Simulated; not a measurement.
# Ag2Sc2O4, PBE: a self-consistent calculation at fixed positions

Program: an electronic-structure code (development build), plane waves with its own PAW datasets. The cell matches entry 1509495 of the Crystallography Open Database, at 1.030 times its volume per atom.

## Input

Lengths are in Å, energies in eV and positions fractional. Keys for the starting density, mixing and convergence are left out.

```yaml
crystal:
  lattice:
    - [1.63106, 2.825077, 0.0]
    - [-1.63106, 2.825077, 0.0]
    - [0.0, 0.0, 12.49786]
  atoms:
    - { symbol: Ag, position: [0.3333, 0.3334, 0.25] }
    - { symbol: Ag, position: [0.6666, 0.6667, 0.75] }
    - { symbol: Sc, position: [0.0, 0.0, 0.0] }
    - { symbol: Sc, position: [0.0, 0.0, 0.5] }
    - { symbol: O, position: [0.3333, 0.3334, 0.0818] }
    - { symbol: O, position: [0.6666, 0.6667, 0.5818] }
    - { symbol: O, position: [0.3333, 0.3334, 0.4182] }
    - { symbol: O, position: [0.6667, 0.6667, 0.9182] }
kpoints:
  mp_grid: { grid: [6, 6, 2], shift: [0.0, 0.0, 0.0] }
magnetization:
  spin_polarized: false
scf:
  occupations: { method: fermi_dirac }
  lower_state_search: "off"
hamiltonian:
  pseudopotentials: { kind: paw }
  xc: pbe
basis:
  ecutwfc: 420
```

## Result

- Free energy: -21730.7838 eV per cell, -2716.3480 eV per atom (its zero depends on the PAW datasets)
- Energy extrapolated to zero smearing: -21730.7838 eV per cell
- Valence electrons: 84
- k-points at the start of the run: 40
- Spin: not polarised

Electrons near each atom are the smooth valence density's integral over a sphere (radii in Å: Ag 1.40, Sc 1.40, O 0.95). The spheres may overlap, only waves up to 11 Å⁻¹ are summed, and the values aren't ionic charges.

| Atom | Electrons |
|---|---|
| Ag 1 | 18.04 |
| Ag 2 | 18.04 |
| Sc 3 | 9.92 |
| Sc 4 | 9.92 |
| O 5 | 5.70 |
| O 6 | 5.70 |
| O 7 | 5.70 |
| O 8 | 5.70 |

Long-wave Fourier components of the smooth valence density, as the integral over the cell of the density times exp(-iG·r), in electrons:

| h k l | d, Å | Re | Im |
|---|---|---|---|
| 0 0 2 | 6.249 | -3.77 | 0.00 |
| 0 0 4 | 3.124 | 30.5 | 0.00 |
| 0 1 0 | 2.825 | -8.82 | 0.01 |
| 1 0 0 | 2.825 | -8.82 | -0.01 |
| 1 1 0 | 2.825 | -8.81 | 0.00 |
| 0 1 1 | 2.756 | -27.6 | 0.01 |
| 0 1 -1 | 2.756 | 27.6 | -0.01 |
| 1 0 1 | 2.756 | -27.6 | -0.01 |
| 1 0 -1 | 2.756 | 27.6 | 0.01 |
| 1 1 1 | 2.756 | 27.6 | 0.00 |
| 1 1 -1 | 2.756 | -27.6 | 0.00 |
| 0 1 2 | 2.574 | 17.9 | 0.00 |
| 0 1 -2 | 2.574 | 17.9 | 0.00 |
| 1 0 2 | 2.574 | 17.9 | 0.00 |

This state isn't known to be the ground state.
